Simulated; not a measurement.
# Cs6B2P4, PBE: a self-consistent calculation at fixed positions

Program: an electronic-structure code (development build), plane waves with its own PAW datasets. The cell is a slab in vacuum. It was generated, and needn't be a real material.

## Input

Lengths are in Å, energies in eV and positions fractional. Keys for the starting density, mixing and convergence are left out.

```yaml
crystal:
  lattice:
    - [6.929269, 0.0, 0.0]
    - [3.048709, 9.723212, 0.0]
    - [0.0, 0.0, 19.129693]
  atoms:
    - { symbol: Cs, position: [0.649051, 0.798279, 0.43613346] }
    - { symbol: Cs, position: [0.300528, 0.34409, 0.55673319] }
    - { symbol: Cs, position: [0.246781, 0.537222, 0.38289104] }
    - { symbol: Cs, position: [0.80919, 0.08306, 0.58479335] }
    - { symbol: Cs, position: [0.689987, 0.597879, 0.61768248] }
    - { symbol: Cs, position: [0.137486, 0.062216, 0.41465094] }
    - { symbol: B, position: [0.244059, 0.856198, 0.57522911] }
    - { symbol: B, position: [0.700612, 0.279896, 0.42283855] }
    - { symbol: P, position: [0.12665, 0.728975, 0.5313785] }
    - { symbol: P, position: [0.34187, 0.955437, 0.6118208] }
    - { symbol: P, position: [0.804704, 0.401567, 0.46425172] }
    - { symbol: P, position: [0.584836, 0.169169, 0.38231752] }
kpoints:
  mp_grid: { grid: [3, 2, 1], shift: [0.0, 0.0, 0.0] }
magnetization:
  spin_polarized: false
scf:
  occupations: { method: fermi_dirac }
hamiltonian:
  pseudopotentials: { kind: paw }
  xc: pbe
basis:
  ecutwfc: 420
efield:
  axis: 3
  dipole_correction: true
  amplitude: -0.15
```

## Result

- Free energy: -37361.4603 eV per cell, -3113.4550 eV per atom (its zero depends on the PAW datasets)
- Energy extrapolated to zero smearing: -37361.4532 eV per cell
- Valence electrons: 80
- k-points at the start of the run: 4
- Spin: not polarised

Electrons near each atom are the smooth valence density's integral over a sphere (radii in Å: Cs 1.40, B 1.15, P 1.39). The spheres may overlap, only waves up to 11 Å⁻¹ are summed, and the values aren't ionic charges.

| Atom | Electrons |
|---|---|
| Cs 1 | 6.68 |
| Cs 2 | 6.68 |
| Cs 3 | 6.68 |
| Cs 4 | 6.69 |
| Cs 5 | 6.68 |
| Cs 6 | 6.69 |
| B 7 | 3.29 |
| B 8 | 3.08 |
| P 9 | 4.48 |
| P 10 | 4.97 |
| P 11 | 4.62 |
| P 12 | 4.65 |

Long-wave Fourier components of the smooth valence density, as the integral over the cell of the density times exp(-iG·r), in electrons:

| h k l | d, Å | Re | Im |
|---|---|---|---|
| 0 0 1 | 19.130 | -66.5 | -0.60 |
| 0 1 0 | 9.723 | 1.78 | -1.09 |
| 0 0 2 | 9.565 | 33.9 | 0.79 |
| 0 1 1 | 8.668 | -5.61 | 2.43 |
| 0 1 -1 | 8.668 | 2.37 | -0.38 |
| 0 1 2 | 6.819 | 5.81 | -2.55 |
| 0 1 -2 | 6.819 | -3.95 | 1.04 |
| 1 0 0 | 6.612 | -3.95 | -0.89 |
| 1 1 0 | 6.436 | 3.97 | -0.71 |
| 0 0 3 | 6.377 | -0.22 | -0.46 |
| 1 0 1 | 6.249 | -0.15 | 0.47 |
| 1 0 -1 | 6.249 | 4.59 | 0.92 |
| 1 1 1 | 6.100 | 2.07 | 0.27 |
| 1 1 -1 | 6.100 | -8.84 | 0.81 |

This state isn't known to be the ground state.
